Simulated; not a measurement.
# C4B4La2, Hartree-Fock: a self-consistent calculation at fixed positions

Program: an electronic-structure code (development build), plane waves with its own PAW datasets. The cell is a known structure type with other elements put in, then strained and with its atoms displaced. It was generated, and needn't be a real material.

## Input

Lengths are in Å, energies in eV and positions fractional. Keys for the starting density, mixing and convergence are left out.

```yaml
crystal:
  lattice:
    - [5.533192, 0.089232, 0.047345]
    - [0.089232, 5.347958, 0.001623]
    - [0.03313, 0.001136, 3.801762]
  atoms:
    - { symbol: C, position: [0.155845, 0.657616, 0.496686] }
    - { symbol: C, position: [0.341589, 0.160805, 0.482366] }
    - { symbol: C, position: [0.83194, 0.347165, 0.498936] }
    - { symbol: C, position: [0.657033, 0.843906, 0.504361] }
    - { symbol: B, position: [0.359658, 0.865169, 0.504212] }
    - { symbol: B, position: [0.14461, 0.363246, 0.508691] }
    - { symbol: B, position: [0.643114, 0.134692, 0.499069] }
    - { symbol: B, position: [0.862582, 0.632562, 0.497975] }
    - { symbol: La, position: [0.001463, 0.002077, 0.005121] }
    - { symbol: La, position: [0.50556, 0.491988, 0.024099] }
kpoints:
  mp_grid: { grid: [2, 2, 3], shift: [0, 0, 0] }
magnetization:
  spin_polarized: false
scf:
  occupations: { method: fermi_dirac, width: 0.0392 }
hamiltonian:
  pseudopotentials: { kind: paw }
  xc: hf
basis:
  ecutwfc: 420
```

## Result

The hybrid ran on the mesh above. Its free energy and density were then corrected to a 3×4×5 mesh, by adding the change that a PBE run showed between the two meshes.

- Free energy: -13951.1684 eV per cell, -1395.1168 eV per atom (its zero depends on the PAW datasets)
- Valence electrons: 50
- k-points at the start of the run: 8
- Spin: not polarised

Electrons near each atom are the smooth valence density's integral over a sphere (radii in Å: C 1.06, B 1.15, La 1.40). The spheres may overlap, only waves up to 11 Å⁻¹ are summed, and the values aren't ionic charges.

| Atom | Electrons |
|---|---|
| C 1 | 4.33 |
| C 2 | 4.39 |
| C 3 | 4.35 |
| C 4 | 4.35 |
| B 5 | 3.65 |
| B 6 | 3.72 |
| B 7 | 3.75 |
| B 8 | 3.80 |
| La 9 | 8.19 |
| La 10 | 8.20 |

Long-wave Fourier components of the smooth valence density, as its integral over the cell times exp(-iG·r), in electrons:

| h k l | d, Å | Re | Im |
|---|---|---|---|
| 1 0 0 | 5.530 | -0.16 | 0.29 |
| 0 1 0 | 5.346 | -0.11 | -0.51 |
| 1 1 0 | 3.908 | 4.76 | 0.12 |
| 0 0 1 | 3.801 | -8.04 | -1.27 |
| 1 -1 0 | 3.782 | 4.40 | -0.71 |
| 1 0 1 | 3.158 | -0.06 | 0.64 |
| 1 0 -1 | 3.108 | 0.33 | -0.58 |
| 0 1 1 | 3.098 | -0.12 | 0.18 |
| 0 1 -1 | 3.098 | 0.42 | -0.64 |
| 2 0 0 | 2.765 | 1.63 | -0.45 |
| 1 1 1 | 2.742 | 11.3 | -0.63 |
| 1 1 -1 | 2.708 | 10.9 | 0.34 |
| 1 -1 1 | 2.697 | 10.5 | -0.67 |
| 0 2 0 | 2.673 | 2.07 | 0.32 |

This state isn't known to be the ground state.
